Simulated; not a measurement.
# Na8Co2O6, r2SCAN: a self-consistent calculation at fixed positions

Program: an electronic-structure code (development build), plane waves with its own PAW datasets. The cell is strained, with displaced atoms. It was generated, and needn't be a real material.

## Input

Lengths are in Å, energies in eV and positions fractional. Keys for the starting density, mixing and convergence are left out.

```yaml
crystal:
  lattice:
    - [8.00013, -0.020942, 0.161818]
    - [-2.228451, 5.801436, 0.029709]
    - [0.107671, -2.790813, 5.100696]
  atoms:
    - { symbol: Na, position: [0.288679, 0.825369, 0.743929] }
    - { symbol: Na, position: [0.100119, 0.659144, 0.177904] }
    - { symbol: Na, position: [0.19736, 0.26292, 0.62061] }
    - { symbol: Co, position: [0.995648, 0.003827, 0.993] }
    - { symbol: O, position: [0.863942, 0.673027, 0.988193] }
    - { symbol: O, position: [0.545891, 0.911738, 0.571734] }
    - { symbol: O, position: [0.076024, 0.320382, 0.311424] }
    - { symbol: Na, position: [0.794015, 0.829486, 0.405308] }
    - { symbol: Na, position: [0.59901, 0.659273, 0.777593] }
    - { symbol: Na, position: [0.38947, 0.47424, 0.227386] }
    - { symbol: Na, position: [0.702193, 0.263958, 0.94135] }
    - { symbol: O, position: [0.358558, 0.664815, 0.986437] }
    - { symbol: O, position: [0.045619, 0.907674, 0.66274] }
    - { symbol: O, position: [0.588567, 0.32599, 0.330153] }
    - { symbol: Na, position: [0.888362, 0.461632, 0.539782] }
    - { symbol: Co, position: [0.501872, 0.995646, 0.296517] }
kpoints:
  mp_grid: { grid: [3, 4, 4], shift: [0.0, 0.0, 0.0] }
magnetization:
  spin_polarized: false
scf:
  occupations: { method: fermi_dirac }
  lower_state_search: "off"
hamiltonian:
  pseudopotentials: { kind: paw }
  xc: r2scan
basis:
  ecutwfc: 500
```

## Result

- Free energy: -25586.1007 eV per cell, -1599.1313 eV per atom (its zero depends on the PAW datasets)
- Energy extrapolated to zero smearing: -25585.8921 eV per cell
- Valence electrons: 142
- k-points at the start of the run: 26
- Spin: not polarised

Electrons near each atom are the smooth valence density's integral over a sphere (radii in Å: Na 1.40, Co 1.39, O 0.95). The spheres may overlap, only waves up to 11 Å⁻¹ are summed, and the values aren't ionic charges.

| Atom | Electrons |
|---|---|
| Na 1 | 8.48 |
| Na 2 | 8.41 |
| Na 3 | 8.43 |
| Co 4 | 17.09 |
| O 5 | 5.63 |
| O 6 | 5.62 |
| O 7 | 5.62 |
| Na 8 | 8.44 |
| Na 9 | 8.41 |
| Na 10 | 8.44 |
| Na 11 | 8.43 |
| O 12 | 5.64 |
| O 13 | 5.66 |
| O 14 | 5.62 |
| Na 15 | 8.52 |
| Co 16 | 16.89 |

Long-wave Fourier components of the smooth valence density, as its integral over the cell times exp(-iG·r), in electrons:

| h k l | d, Å | Re | Im |
|---|---|---|---|
| 1 0 0 | 7.378 | 0.79 | 0.92 |
| 1 -1 0 | 5.263 | -0.66 | 2.07 |
| 0 0 1 | 5.133 | 2.20 | -9.33 |
| 0 1 0 | 5.120 | 11.3 | 14.4 |
| 0 1 -1 | 4.973 | 10.6 | 4.85 |
| 1 -1 1 | 4.647 | 12.2 | 8.76 |
| 1 0 -1 | 4.546 | 10.6 | -11.0 |
| 1 0 1 | 3.945 | 10.9 | 8.23 |
| 2 -1 0 | 3.758 | 37.7 | -10.2 |
| 1 1 -1 | 3.746 | 12.6 | -7.42 |
| 2 0 0 | 3.689 | 22.1 | -4.67 |
| 1 1 0 | 3.605 | 1.20 | -0.43 |
| 2 -1 1 | 3.353 | 22.1 | -7.80 |
| 2 0 -1 | 3.235 | 0.17 | 24.6 |

This state isn't known to be the ground state.
